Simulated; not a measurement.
# HgIn, PBE: a self-consistent calculation at fixed positions

Program: an electronic-structure code (development build), plane waves with its own PAW datasets. The cell is strained, with displaced atoms. It was generated, and needn't be a real material.

## Input

Lengths are in Å, energies in eV and positions fractional. Keys for the starting density, mixing and convergence are left out.

```yaml
crystal:
  lattice:
    - [1.987436, 3.13193, 0.015976]
    - [-1.714038, 2.974083, -0.093969]
    - [0.042793, -2.090189, 4.324202]
  atoms:
    - { symbol: Hg, position: [0.985812, 0.028866, 0.993245] }
    - { symbol: In, position: [0.54135, 0.345414, 0.470953] }
kpoints:
  mp_grid: { grid: [6, 6, 4], shift: [0.0, 0.5, 0.0] }
magnetization:
  spin_polarized: false
scf:
  occupations: { method: gaussian, width: 0.0685 }
  lower_state_search: "off"
hamiltonian:
  pseudopotentials: { kind: paw }
  xc: pbe
basis:
  ecutwfc: 420
```

## Result

- Free energy: -19411.0211 eV per cell, -9705.5105 eV per atom (its zero depends on the PAW datasets)
- Energy extrapolated to zero smearing: -19411.0194 eV per cell
- Valence electrons: 33
- k-points at the start of the run: 72
- Spin: not polarised

Electrons near each atom are the smooth valence density's integral over a sphere (radii in Å: Hg 1.40, In 1.40). The spheres may overlap, only waves up to 11 Å⁻¹ are summed, and the values aren't ionic charges.

| Atom | Electrons |
|---|---|
| Hg 1 | 18.66 |
| In 2 | 11.46 |

Long-wave Fourier components of the smooth valence density, as its integral over the cell times exp(-iG·r), in electrons:

| h k l | d, Å | Re | Im |
|---|---|---|---|
| 0 0 1 | 4.291 | 6.16 | -1.08 |
| 1 0 0 | 3.213 | 5.43 | 3.23 |
| 1 1 -1 | 2.982 | 5.85 | -5.46 |
| 0 1 0 | 2.912 | 7.83 | -8.28 |
| 1 0 -1 | 2.879 | 18.6 | -2.54 |
| 0 1 -1 | 2.819 | 16.5 | 2.42 |
| 1 1 0 | 2.720 | 16.6 | 3.42 |
| 1 0 1 | 2.346 | 15.4 | 0.81 |
| 1 1 -2 | 2.244 | 14.2 | 0.28 |
| 0 0 2 | 2.146 | 13.4 | 2.57 |
| 0 1 1 | 2.139 | 10.6 | 3.57 |
| 0 1 -2 | 2.031 | 3.65 | -4.80 |
| 1 0 -2 | 1.988 | 3.83 | 2.79 |
| 1 1 1 | 1.938 | 4.50 | -3.89 |

This state isn't known to be the ground state.
